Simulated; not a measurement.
# Ru2Ge2Pr2, PBE: a self-consistent calculation at fixed positions

Program: an electronic-structure code (development build), plane waves with its own PAW datasets. The cell is a known structure type with other elements put in, then strained and with its atoms displaced. It was generated, and needn't be a real material.

## Input

Lengths are in Å, energies in eV and positions fractional. Keys for the starting density, mixing and convergence are left out.

```yaml
crystal:
  lattice:
    - [4.273541, 0.075696, 0.034511]
    - [0.075696, 4.160743, 0.055335]
    - [0.057028, 0.091438, 6.982315]
  atoms:
    - { symbol: Ru, position: [0.02996, 0.9978, 0.981679] }
    - { symbol: Ru, position: [0.551099, 0.550044, 0.027798] }
    - { symbol: Ge, position: [0.971374, 0.486095, 0.844481] }
    - { symbol: Ge, position: [0.494695, 0.008751, 0.191083] }
    - { symbol: Pr, position: [0.996368, 0.502577, 0.315206] }
    - { symbol: Pr, position: [0.548688, 0.013293, 0.666069] }
kpoints:
  mp_grid: { grid: [4, 4, 3], shift: [0.5, 0.0, 0.0] }
magnetization:
  spin_polarized: false
scf:
  occupations: { method: fermi_dirac }
  lower_state_search: "off"
hamiltonian:
  pseudopotentials: { kind: paw }
  xc: pbe
basis:
  ecutwfc: 420
```

## Result

- Free energy: -34217.5700 eV per cell, -5702.9283 eV per atom (its zero depends on the PAW datasets)
- Energy extrapolated to zero smearing: -34217.1508 eV per cell
- Valence electrons: 86
- k-points at the start of the run: 24
- Spin: not polarised

Electrons near each atom are the smooth valence density's integral over a sphere (radii in Å: Ru 1.40, Ge 1.40, Pr 1.40). The spheres may overlap, only waves up to 11 Å⁻¹ are summed, and the values aren't ionic charges.

| Atom | Electrons |
|---|---|
| Ru 1 | 15.50 |
| Ru 2 | 15.61 |
| Ge 3 | 13.80 |
| Ge 4 | 13.49 |
| Pr 5 | 10.54 |
| Pr 6 | 10.44 |

Long-wave Fourier components of the smooth valence density, as its integral over the cell times exp(-iG·r), in electrons:

| h k l | d, Å | Re | Im |
|---|---|---|---|
| 0 0 1 | 6.980 | 30.8 | -2.78 |
| 1 0 0 | 4.271 | 0.63 | 5.99 |
| 0 1 0 | 4.158 | 0.60 | 1.82 |
| 1 0 1 | 3.669 | 0.31 | 10.7 |
| 1 0 -1 | 3.618 | 5.83 | -8.30 |
| 0 1 1 | 3.614 | -0.76 | 0.09 |
| 0 1 -1 | 3.532 | -3.56 | 6.23 |
| 0 0 2 | 3.490 | 1.03 | 0.50 |
| 1 1 0 | 3.034 | -12.5 | -7.87 |
| 1 -1 0 | 2.928 | -10.9 | -2.76 |
| 1 1 1 | 2.813 | 11.9 | -7.63 |
| 1 1 -1 | 2.752 | 11.9 | -10.6 |
| 1 0 2 | 2.723 | 3.72 | 26.5 |
| 0 1 2 | 2.708 | -0.78 | -13.7 |

This state isn't known to be the ground state.
